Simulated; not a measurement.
# CaLi, LDA: a self-consistent calculation at fixed positions

Program: an electronic-structure code (development build), plane waves with its own PAW datasets. The cell is a known structure type with other elements put in, at an estimated volume. It was generated, and needn't be a real material.

## Input

Lengths are in Å, energies in eV and positions fractional. Keys for the starting density, mixing and convergence are left out.

```yaml
crystal:
  lattice:
    - [3.597091, 0.0, 0.0]
    - [0.0, 3.597091, 0.0]
    - [0.0, 0.0, 3.597091]
  atoms:
    - { symbol: Ca, position: [0.0, 0.0, 0.0] }
    - { symbol: Li, position: [0.5, 0.5, 0.5] }
kpoints:
  mp_grid: { grid: [5, 5, 5], shift: [0.0, 0.0, 0.0] }
magnetization:
  spin_polarized: false
scf:
  occupations: { method: fermi_dirac, width: 0.1041 }
  lower_state_search: "off"
hamiltonian:
  pseudopotentials: { kind: paw }
  xc: lda
basis:
  ecutwfc: 420
```

## Result

- Free energy: -1974.0482 eV per cell, -987.0241 eV per atom (its zero depends on the PAW datasets)
- Energy extrapolated to zero smearing: -1974.0117 eV per cell
- Valence electrons: 13
- k-points at the start of the run: 10
- Spin: not polarised

Electrons near each atom are the smooth valence density's integral over a sphere (radii in Å: Ca 1.40, Li 1.40). The spheres may overlap, only waves up to 11 Å⁻¹ are summed, and the values aren't ionic charges.

| Atom | Electrons |
|---|---|
| Ca 1 | 8.49 |
| Li 2 | 2.71 |

Long-wave Fourier components of the smooth valence density, as its integral over the cell times exp(-iG·r), in electrons:

| h k l | d, Å | Re | Im |
|---|---|---|---|
| 0 0 1 | 3.597 | 4.32 | 0.00 |
| 0 1 0 | 3.597 | 4.32 | 0.00 |
| 1 0 0 | 3.597 | 4.32 | 0.00 |
| 0 1 1 | 2.543 | 6.47 | 0.00 |
| 0 1 -1 | 2.543 | 6.47 | 0.00 |
| 1 0 1 | 2.543 | 6.47 | 0.00 |
| 1 0 -1 | 2.543 | 6.47 | 0.00 |
| 1 1 0 | 2.543 | 6.47 | 0.00 |
| 1 -1 0 | 2.543 | 6.47 | 0.00 |
| 1 1 1 | 2.077 | 2.34 | 0.00 |
| 1 1 -1 | 2.077 | 2.34 | 0.00 |
| 1 -1 1 | 2.077 | 2.34 | 0.00 |
| 1 -1 -1 | 2.077 | 2.34 | 0.00 |
| 0 0 2 | 1.798 | 4.42 | 0.00 |

This state isn't known to be the ground state.
